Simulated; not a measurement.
# B2Tm2Rh6, a composed functional: a self-consistent calculation at fixed positions

Program: an electronic-structure code (development build), plane waves with its own PAW datasets. The cell is strained, with displaced atoms. It was generated, and needn't be a real material.

## Input

Lengths are in Å, energies in eV and positions fractional. Keys for the starting density, mixing and convergence are left out.

```yaml
crystal:
  lattice:
    - [8.361276, -0.003968, 0.004178]
    - [-0.001984, 4.180379, -0.003633]
    - [0.002089, -0.003633, 4.180959]
  atoms:
    - { symbol: B, position: [0.247515, 0.481409, 0.522872] }
    - { symbol: B, position: [0.753167, 0.496908, 0.501886] }
    - { symbol: Tm, position: [0.993639, 0.004923, 0.999875] }
    - { symbol: Tm, position: [0.494547, 0.980752, 0.983207] }
    - { symbol: Rh, position: [0.002654, 0.485523, 0.514836] }
    - { symbol: Rh, position: [0.490797, 0.495713, 0.499448] }
    - { symbol: Rh, position: [0.252061, 0.002413, 0.483597] }
    - { symbol: Rh, position: [0.753718, 0.016574, 0.507994] }
    - { symbol: Rh, position: [0.260418, 0.510597, 0.982624] }
    - { symbol: Rh, position: [0.750809, 0.501081, 0.025122] }
kpoints:
  mp_grid: { grid: [2, 4, 4], shift: [0.5, 0.0, 0.0] }
magnetization:
  spin_polarized: false
scf:
  occupations: { method: fermi_dirac }
  lower_state_search: standard
hamiltonian:
  pseudopotentials: { kind: paw }
  xc: { exchange: r2scan, correlation: pbesol }
basis:
  ecutwfc: 500
```

## Result

- Free energy: -64726.1379 eV per cell, -6472.6138 eV per atom (its zero depends on the PAW datasets)
- Energy extrapolated to zero smearing: -64725.6892 eV per cell
- Valence electrons: 154
- k-points at the start of the run: 16
- Spin: not polarised

Electrons near each atom are the smooth valence density's integral over a sphere (radii in Å: B 1.15, Tm 1.40, Rh 1.40). The spheres may overlap, only waves up to 11 Å⁻¹ are summed, and the values aren't ionic charges.

| Atom | Electrons |
|---|---|
| B 1 | 3.67 |
| B 2 | 3.48 |
| Tm 3 | 20.95 |
| Tm 4 | 20.98 |
| Rh 5 | 16.52 |
| Rh 6 | 16.49 |
| Rh 7 | 16.51 |
| Rh 8 | 16.51 |
| Rh 9 | 16.56 |
| Rh 10 | 16.50 |

Long-wave Fourier components of the smooth valence density, as its integral over the cell times exp(-iG·r), in electrons:

| h k l | d, Å | Re | Im |
|---|---|---|---|
| 1 0 0 | 8.361 | -0.68 | -1.03 |
| 0 0 1 | 4.181 | 6.12 | 2.13 |
| 2 0 0 | 4.181 | 6.26 | 6.71 |
| 0 1 0 | 4.180 | 6.19 | -0.81 |
| 1 0 1 | 3.741 | 0.94 | 0.24 |
| 1 -1 0 | 3.740 | -0.78 | 4.49 |
| 1 0 -1 | 3.738 | -2.60 | 1.62 |
| 1 1 0 | 3.738 | 2.71 | -2.65 |
| 0 1 -1 | 2.959 | 12.7 | 4.47 |
| 2 0 1 | 2.958 | 12.5 | 5.61 |
| 2 -1 0 | 2.958 | 12.6 | -0.16 |
| 2 0 -1 | 2.955 | 12.9 | -1.32 |
| 2 1 0 | 2.955 | 12.3 | 1.56 |
| 0 1 1 | 2.954 | 12.5 | 5.32 |

This state isn't known to be the ground state.
